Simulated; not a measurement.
# Ga, PBE: a self-consistent calculation at fixed positions

Program: an electronic-structure code (development build), plane waves with its own PAW datasets. The cell is a known structure type with other elements put in, at an estimated volume. It was generated, and needn't be a real material.

## Input

Lengths are in Å, energies in eV and positions fractional. Keys for the starting density, mixing and convergence are left out.

```yaml
crystal:
  lattice:
    - [0.0, 2.166518, 2.166518]
    - [2.166518, 0.0, 2.166518]
    - [2.166518, 2.166518, 0.0]
  atoms:
    - { symbol: Ga, position: [0.0, 0.0, 0.0] }
kpoints:
  mp_grid: { grid: [7, 7, 7], shift: [0.0, 0.0, 0.0] }
magnetization:
  spin_polarized: false
scf:
  occupations: { method: gaussian, width: 0.0164 }
  lower_state_search: "off"
hamiltonian:
  pseudopotentials: { kind: paw }
  xc: pbe
basis:
  ecutwfc: 420
```

## Result

- Free energy: -3782.9731 eV per cell, -3782.9731 eV per atom (its zero depends on the PAW datasets)
- Energy extrapolated to zero smearing: -3782.9728 eV per cell
- Valence electrons: 13
- k-points at the start of the run: 20
- Spin: not polarised

Electrons near each atom are the smooth valence density's integral over a sphere (radii in Å: Ga 1.40). The spheres may overlap, only waves up to 11 Å⁻¹ are summed, and the values aren't ionic charges.

| Atom | Electrons |
|---|---|
| Ga 1 | 11.76 |

Long-wave Fourier components of the smooth valence density, as its integral over the cell times exp(-iG·r), in electrons:

| h k l | d, Å | Re | Im |
|---|---|---|---|
| 0 0 1 | 2.502 | 8.10 | 0.00 |
| 0 1 0 | 2.502 | 8.10 | 0.00 |
| 1 0 0 | 2.502 | 8.10 | 0.00 |
| 1 1 1 | 2.502 | 8.10 | 0.00 |
| 0 1 1 | 2.167 | 7.35 | 0.00 |
| 1 0 1 | 2.167 | 7.35 | 0.00 |
| 1 1 0 | 2.167 | 7.35 | 0.00 |
| 0 1 -1 | 1.532 | 5.52 | 0.00 |
| 1 0 -1 | 1.532 | 5.52 | 0.00 |
| 1 1 2 | 1.532 | 5.52 | 0.00 |
| 1 2 1 | 1.532 | 5.52 | 0.00 |
| 1 -1 0 | 1.532 | 5.52 | 0.00 |
| 2 1 1 | 1.532 | 5.52 | 0.00 |
| 0 1 2 | 1.306 | 4.60 | 0.00 |

This state isn't known to be the ground state.
